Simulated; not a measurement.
# FeLi11Cl12, r2SCAN +U: a self-consistent calculation at fixed positions

Program: an electronic-structure code (development build), plane waves with its own PAW datasets. The cell is a crystal's, with a point defect. It was generated, and needn't be a real material.

## Input

Lengths are in Å, energies in eV and positions fractional. Keys for the starting density, mixing and convergence are left out.

```yaml
crystal:
  lattice:
    - [0.0, 5.19545033, 5.19545033]
    - [5.19545033, 0.0, 5.19545033]
    - [7.79317549, 7.79317549, 0.0]
  atoms:
    - { symbol: Fe, position: [0.0, 0.0, 0.0] }
    - { symbol: Li, position: [0.0, 0.0, 0.333333333] }
    - { symbol: Li, position: [0.0, 0.0, 0.666666667] }
    - { symbol: Li, position: [0.0, 0.5, 0.0] }
    - { symbol: Li, position: [0.0, 0.5, 0.333333333] }
    - { symbol: Li, position: [0.0, 0.5, 0.666666667] }
    - { symbol: Li, position: [0.5, 0.0, 0.0] }
    - { symbol: Li, position: [0.5, 0.0, 0.333333333] }
    - { symbol: Li, position: [0.5, 0.0, 0.666666667] }
    - { symbol: Li, position: [0.5, 0.5, 0.0] }
    - { symbol: Li, position: [0.5, 0.5, 0.333333333] }
    - { symbol: Li, position: [0.5, 0.5, 0.666666667] }
    - { symbol: Cl, position: [0.25, 0.25, 0.166666667] }
    - { symbol: Cl, position: [0.25, 0.25, 0.5] }
    - { symbol: Cl, position: [0.25, 0.25, 0.833333333] }
    - { symbol: Cl, position: [0.25, 0.75, 0.166666667] }
    - { symbol: Cl, position: [0.25, 0.75, 0.5] }
    - { symbol: Cl, position: [0.25, 0.75, 0.833333333] }
    - { symbol: Cl, position: [0.75, 0.25, 0.166666667] }
    - { symbol: Cl, position: [0.75, 0.25, 0.5] }
    - { symbol: Cl, position: [0.75, 0.25, 0.833333333] }
    - { symbol: Cl, position: [0.75, 0.75, 0.166666667] }
    - { symbol: Cl, position: [0.75, 0.75, 0.5] }
    - { symbol: Cl, position: [0.75, 0.75, 0.833333333] }
kpoints:
  mp_grid: { grid: [3, 3, 2], shift: [0.0, 0.0, 0.0] }
magnetization:
  spin_polarized: true
  initial_magnetization: 5.0
scf:
  occupations: { method: fermi_dirac, width: 0.0962 }
hamiltonian:
  pseudopotentials: { kind: paw }
  xc: r2scan
  hubbard:
    projectors: all-electron-ortho-atomic
    sites: [{ species: Fe, l: d, u_eff: 6.97 }]
basis:
  ecutwfc: 500
total_charge: 2
```

## Result

- Free energy: -19796.3577 eV per cell, -824.8482 eV per atom (its zero depends on the PAW datasets)
- Energy extrapolated to zero smearing: -19796.2162 eV per cell
- Valence electrons: 131
- k-points at the start of the run: 8
- Spin: collinear
- Total spin moment of the cell: about -3.9 μB

Electrons near each atom are the smooth valence density's integral over a sphere (radii in Å: Fe 1.40, Li 1.40, Cl 1.28). The spheres may overlap, only waves up to 11 Å⁻¹ are summed, and the values aren't ionic charges. The spin moments are the program's own, from other spheres that don't overlap.

| Atom | Electrons | Spin moment, μB |
|---|---|---|
| Fe 1 | 14.66 | -3.77 |
| Li 2 | 2.54 | 0.00 |
| Li 3 | 2.54 | 0.00 |
| Li 4 | 2.54 | 0.00 |
| Li 5 | 2.54 | 0.00 |
| Li 6 | 2.54 | 0.00 |
| Li 7 | 2.54 | 0.00 |
| Li 8 | 2.54 | 0.00 |
| Li 9 | 2.54 | 0.00 |
| Li 10 | 2.54 | 0.00 |
| Li 11 | 2.52 | 0.00 |
| Li 12 | 2.52 | 0.00 |
| Cl 13 | 6.21 | 0.01 |
| Cl 14 | 6.19 | 0.01 |
| Cl 15 | 6.23 | 0.00 |
| Cl 16 | 6.24 | 0.00 |
| Cl 17 | 6.19 | 0.01 |
| Cl 18 | 6.24 | 0.00 |
| Cl 19 | 6.24 | 0.00 |
| Cl 20 | 6.19 | 0.01 |
| Cl 21 | 6.24 | 0.00 |
| Cl 22 | 6.23 | 0.00 |
| Cl 23 | 6.19 | 0.01 |
| Cl 24 | 6.21 | 0.01 |

Eigenvalues of the Hubbard occupation matrices (spin up; spin down):

- Fe 1 3d: 0.01 0.01 0.05 0.06 0.99; 1.00 1.00 1.00 1.00 1.00

Long-wave Fourier components of the smooth valence density, as its integral over the cell times exp(-iG·r), in electrons:

| h k l | d, Å | Re | Im |
|---|---|---|---|
| 0 0 1 | 8.999 | 12.4 | 0.00 |
| 1 1 1 | 6.363 | 11.9 | 0.00 |
| 0 1 0 | 5.999 | 11.8 | 0.00 |
| 1 0 0 | 5.999 | 11.8 | 0.00 |
| 0 1 1 | 5.999 | 11.7 | 0.00 |
| 1 0 1 | 5.999 | 11.7 | 0.00 |
| 1 1 0 | 5.196 | 11.3 | 0.00 |
| 1 1 2 | 5.196 | 11.5 | 0.00 |
| 0 0 2 | 4.499 | 11.1 | 0.00 |
| 0 1 -1 | 4.365 | 11.0 | 0.00 |
| 1 0 -1 | 4.365 | 11.0 | 0.00 |
| 0 1 2 | 4.365 | 10.8 | 0.00 |
| 1 0 2 | 4.365 | 10.8 | 0.00 |
| 1 -1 0 | 3.674 | 10.4 | 0.00 |

This state isn't known to be the ground state.
